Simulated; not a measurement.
# MnAs, LDA with spin-orbit coupling: a self-consistent calculation at fixed positions

Program: an electronic-structure code (development build), plane waves with its own PAW datasets. The cell is a known structure type with other elements put in, at an estimated volume. It was generated, and needn't be a real material.

## Input

Lengths are in Å, energies in eV and positions fractional. Keys for the starting density, mixing and convergence are left out.

```yaml
crystal:
  lattice:
    - [0.0, 2.753894, 2.753894]
    - [2.753894, 0.0, 2.753894]
    - [2.753894, 2.753894, 0.0]
  atoms:
    - { symbol: Mn, position: [0.0, 0.0, 0.0], spin: 4.5, spin_axis: [0.70711, 0.70711, 0.0] }
    - { symbol: As, position: [0.25, 0.25, 0.25] }
kpoints:
  mp_grid: { grid: [6, 6, 6], shift: [0.0, 0.0, 0.0] }
magnetization:
  noncollinear: true
  spin_orbit: true
scf:
  occupations: { method: fermi_dirac }
hamiltonian:
  pseudopotentials: { kind: paw_fr }
  xc: lda
basis:
  ecutwfc: 420
```

## Result

- Free energy: -8614.3361 eV per cell, -4307.1680 eV per atom (its zero depends on the PAW datasets)
- Energy extrapolated to zero smearing: -8614.3041 eV per cell
- Valence electrons: 30
- k-points at the start of the run: 75
- Spin: spinor wavefunctions
- Total spin moment of the cell: about (2.2, 2.2, 0.0) μB

Electrons near each atom are the smooth valence density's integral over a sphere (radii in Å: Mn 1.40, As 1.40). The spheres may overlap, only waves up to 11 Å⁻¹ are summed, and the values aren't ionic charges. The spin moments are the program's own, under a smooth weight round each atom that overlaps its neighbours', so an atom can show some of a neighbour's spin and they needn't add up to the total.

| Atom | Electrons | Spin moment (x, y, z), μB |
|---|---|---|
| Mn 1 | 14.48 | 2.02, 2.02, 0.00 |
| As 2 | 14.31 | -0.02, -0.02, 0.00 |

Long-wave Fourier components of the smooth valence density, as its integral over the cell times exp(-iG·r), in electrons:

| h k l | d, Å | Re | Im |
|---|---|---|---|
| 0 0 1 | 3.180 | 10.7 | -10.4 |
| 0 1 0 | 3.180 | 10.7 | -10.4 |
| 1 0 0 | 3.180 | 10.7 | -10.4 |
| 1 1 1 | 3.180 | 10.7 | 10.4 |
| 0 1 1 | 2.754 | 0.31 | 0.00 |
| 1 0 1 | 2.754 | 0.31 | 0.00 |
| 1 1 0 | 2.754 | 0.31 | 0.00 |
| 0 1 -1 | 1.947 | 14.3 | 0.00 |
| 1 0 -1 | 1.947 | 14.3 | 0.00 |
| 1 1 2 | 1.947 | 14.3 | 0.00 |
| 1 -1 0 | 1.947 | 14.3 | 0.00 |
| 1 2 1 | 1.947 | 14.3 | 0.00 |
| 2 1 1 | 1.947 | 14.3 | 0.00 |
| 1 1 -1 | 1.661 | 6.02 | -5.75 |

This state isn't known to be the ground state.
